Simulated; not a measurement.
# RuF6O2, PBE with spin-orbit coupling: a self-consistent calculation at fixed positions

Program: an electronic-structure code (development build), plane waves with its own PAW datasets. The cell is a known structure type with other elements put in, at an estimated volume. It was generated, and needn't be a real material.

## Input

Lengths are in Å, energies in eV and positions fractional. Keys for the starting density, mixing and convergence are left out.

```yaml
crystal:
  lattice:
    - [4.997971, 0.0, 0.0]
    - [1.066966, 4.937427, 0.0]
    - [0.030364, 1.008172, 4.956211]
  atoms:
    - { symbol: Ru, position: [0.0, 0.0, 0.0] }
    - { symbol: F, position: [0.08929, 0.23128, 0.68493] }
    - { symbol: F, position: [0.91071, 0.76872, 0.31507] }
    - { symbol: O, position: [0.5379, 0.57518, 0.55197] }
    - { symbol: O, position: [0.4621, 0.42482, 0.44803] }
    - { symbol: F, position: [0.22848, 0.6859, 0.90448] }
    - { symbol: F, position: [0.77152, 0.3141, 0.09552] }
    - { symbol: F, position: [0.29551, 0.05159, 0.19543] }
    - { symbol: F, position: [0.70449, 0.94841, 0.80457] }
kpoints:
  mp_grid: { grid: [4, 4, 4], shift: [0.0, 0.0, 0.0] }
magnetization:
  noncollinear: true
  spin_orbit: true
scf:
  occupations: { method: fermi_dirac }
hamiltonian:
  pseudopotentials: { kind: paw_fr }
  xc: pbe
basis:
  ecutwfc: 420
```

## Result

- Free energy: -11854.2463 eV per cell, -1317.1385 eV per atom (its zero depends on the PAW datasets)
- Energy extrapolated to zero smearing: -11854.0153 eV per cell
- Valence electrons: 70
- k-points at the start of the run: 36
- Spin: spinor wavefunctions, with every site's spin moment under 0.01 μB

Electrons near each atom are the smooth valence density's integral over a sphere (radii in Å: Ru 1.40, F 0.96, O 0.95). The spheres may overlap, only waves up to 11 Å⁻¹ are summed, and the values aren't ionic charges.

| Atom | Electrons |
|---|---|
| Ru 1 | 16.04 |
| F 2 | 6.64 |
| F 3 | 6.64 |
| O 4 | 6.06 |
| O 5 | 6.06 |
| F 6 | 6.64 |
| F 7 | 6.64 |
| F 8 | 6.65 |
| F 9 | 6.65 |

Long-wave Fourier components of the smooth valence density, as its integral over the cell times exp(-iG·r), in electrons:

| h k l | d, Å | Re | Im |
|---|---|---|---|
| 0 0 1 | 4.956 | 12.7 | 0.00 |
| 1 0 0 | 4.882 | 11.5 | 0.00 |
| 0 1 0 | 4.838 | 12.0 | 0.00 |
| 1 1 0 | 3.877 | 16.5 | 0.00 |
| 0 1 1 | 3.869 | 18.1 | 0.00 |
| 1 0 -1 | 3.544 | 14.1 | 0.00 |
| 1 0 1 | 3.416 | 15.7 | 0.00 |
| 1 1 1 | 3.267 | 10.8 | 0.00 |
| 0 1 -1 | 3.161 | 16.5 | 0.00 |
| 1 -1 0 | 3.119 | 14.5 | 0.00 |
| 1 1 -1 | 2.877 | 11.2 | 0.00 |
| 1 -1 -1 | 2.842 | 10.2 | 0.00 |
| 0 0 2 | 2.478 | 2.86 | 0.00 |
| 1 -1 1 | 2.475 | -26.6 | 0.00 |

A later search on this cell and these settings reached a state 94 meV per atom lower, so the state above isn't the ground state.
